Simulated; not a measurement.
# CTb3K, a composed functional: a self-consistent calculation at fixed positions

Program: an electronic-structure code (development build), plane waves with its own PAW datasets. The cell is a known structure type with other elements put in, at an estimated volume. It was generated, and needn't be a real material.

## Input

Lengths are in Å, energies in eV and positions fractional. Keys for the starting density, mixing and convergence are left out.

```yaml
crystal:
  lattice:
    - [5.102871, 0.0, 0.0]
    - [0.0, 5.102871, 0.0]
    - [0.0, 0.0, 5.102871]
  atoms:
    - { symbol: C, position: [0.5, 0.5, 0.5] }
    - { symbol: Tb, position: [0.5, 0.5, 0.0] }
    - { symbol: Tb, position: [0.0, 0.5, 0.5] }
    - { symbol: Tb, position: [0.5, 0.0, 0.5] }
    - { symbol: K, position: [0.0, 0.0, 0.0] }
kpoints:
  mp_grid: { grid: [4, 4, 4], shift: [0.5, 0.5, 0.5] }
magnetization:
  spin_polarized: false
scf:
  occupations: { method: methfessel_paxton, width: 0.0334 }
hamiltonian:
  pseudopotentials: { kind: paw }
  xc: { exchange: r2scan, correlation: pbe }
basis:
  ecutwfc: 500
```

## Result

- Free energy: -31642.9177 eV per cell, -6328.5835 eV per atom (its zero depends on the PAW datasets)
- Energy extrapolated to zero smearing: -31642.9187 eV per cell
- Valence electrons: 70
- k-points at the start of the run: 32 (the crystal's symmetry wasn't imposed)
- Spin: not polarised

Electrons near each atom are the smooth valence density's integral over a sphere (radii in Å: C 1.06, Tb 1.40, K 1.40). The spheres may overlap, only waves up to 11 Å⁻¹ are summed, and the values aren't ionic charges.

| Atom | Electrons |
|---|---|
| C 1 | 3.66 |
| Tb 2 | 16.77 |
| Tb 3 | 16.77 |
| Tb 4 | 16.77 |
| K 5 | 7.96 |

Long-wave Fourier components of the smooth valence density, as its integral over the cell times exp(-iG·r), in electrons:

| h k l | d, Å | Re | Im |
|---|---|---|---|
| 0 0 1 | 5.103 | -11.9 | 0.00 |
| 0 1 0 | 5.103 | -11.9 | 0.00 |
| 1 0 0 | 5.103 | -11.9 | 0.00 |
| 0 1 1 | 3.608 | -4.35 | 0.00 |
| 0 1 -1 | 3.608 | -4.39 | 0.00 |
| 1 0 1 | 3.608 | -4.39 | 0.00 |
| 1 0 -1 | 3.608 | -4.35 | 0.00 |
| 1 1 0 | 3.608 | -4.39 | 0.00 |
| 1 -1 0 | 3.608 | -4.35 | 0.00 |
| 1 1 1 | 2.946 | 36.4 | 0.00 |
| 1 1 -1 | 2.946 | 36.4 | 0.00 |
| 1 -1 1 | 2.946 | 36.4 | 0.00 |
| 1 -1 -1 | 2.946 | 36.4 | 0.00 |
| 0 0 2 | 2.551 | 37.0 | 0.00 |

This state isn't known to be the ground state.
